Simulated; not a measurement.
# Zr2In2Au4, PBE: a self-consistent calculation at fixed positions

Program: an electronic-structure code (development build), plane waves with its own PAW datasets. The cell is a known structure type with other elements put in, at an estimated volume, with no exact symmetry. It was generated, and needn't be a real material.

## Input

Lengths are in Å, energies in eV and positions fractional. Keys for the starting density, mixing and convergence are left out.

```yaml
crystal:
  lattice:
    - [-3.40246122, 0.0246345, 3.40773328]
    - [3.45396753, 0.01564803, 3.45923959]
    - [-0.00898647, 6.58865213, 0.04028153]
  atoms:
    - { symbol: Zr, position: [0.962965, 0.025987, 0.504255] }
    - { symbol: Zr, position: [0.559114, 0.493507, 0.017914] }
    - { symbol: In, position: [0.986744, 0.03796, 0.011128] }
    - { symbol: In, position: [0.488804, 0.54974, 0.49723] }
    - { symbol: Au, position: [0.992156, 0.532868, 0.267503] }
    - { symbol: Au, position: [0.527843, 0.962016, 0.79707] }
    - { symbol: Au, position: [0.94045, 0.52515, 0.70947] }
    - { symbol: Au, position: [0.489543, 0.013329, 0.221818] }
kpoints:
  mp_grid: { grid: [4, 4, 3], shift: [0.0, 0.5, 0.5] }
magnetization:
  spin_polarized: false
scf:
  occupations: { method: fermi_dirac }
  lower_state_search: "off"
hamiltonian:
  pseudopotentials: { kind: paw }
  xc: pbe
basis:
  ecutwfc: 420
```

## Result

- Free energy: -72162.9267 eV per cell, -9020.3658 eV per atom (its zero depends on the PAW datasets)
- Energy extrapolated to zero smearing: -72162.8797 eV per cell
- Valence electrons: 126
- k-points at the start of the run: 24
- Spin: not polarised

Electrons near each atom are the smooth valence density's integral over a sphere (radii in Å: Zr 1.40, In 1.40, Au 1.40). The spheres may overlap, only waves up to 11 Å⁻¹ are summed, and the values aren't ionic charges.

| Atom | Electrons |
|---|---|
| Zr 1 | 9.97 |
| Zr 2 | 10.11 |
| In 3 | 11.61 |
| In 4 | 11.60 |
| Au 5 | 18.03 |
| Au 6 | 18.04 |
| Au 7 | 18.05 |
| Au 8 | 18.04 |

Long-wave Fourier components of the smooth valence density, as its integral over the cell times exp(-iG·r), in electrons:

| h k l | d, Å | Re | Im |
|---|---|---|---|
| 0 0 1 | 6.588 | 1.73 | -2.78 |
| 0 1 0 | 4.888 | 0.11 | 6.97 |
| 1 0 0 | 4.815 | -0.48 | 13.5 |
| 0 1 1 | 3.938 | 10.4 | -4.07 |
| 0 1 -1 | 3.913 | 17.8 | -4.29 |
| 1 0 1 | 3.907 | -14.8 | 1.39 |
| 1 0 -1 | 3.869 | -0.24 | 1.80 |
| 1 1 0 | 3.433 | -22.0 | -6.44 |
| 1 -1 0 | 3.428 | -20.4 | -0.96 |
| 0 0 2 | 3.294 | -16.7 | -3.43 |
| 1 1 1 | 3.060 | 3.37 | -1.86 |
| 1 -1 1 | 3.044 | -4.93 | -0.66 |
| 1 -1 -1 | 3.037 | 2.26 | -3.78 |
| 1 1 -1 | 3.030 | -6.43 | -1.13 |

This state isn't known to be the ground state.
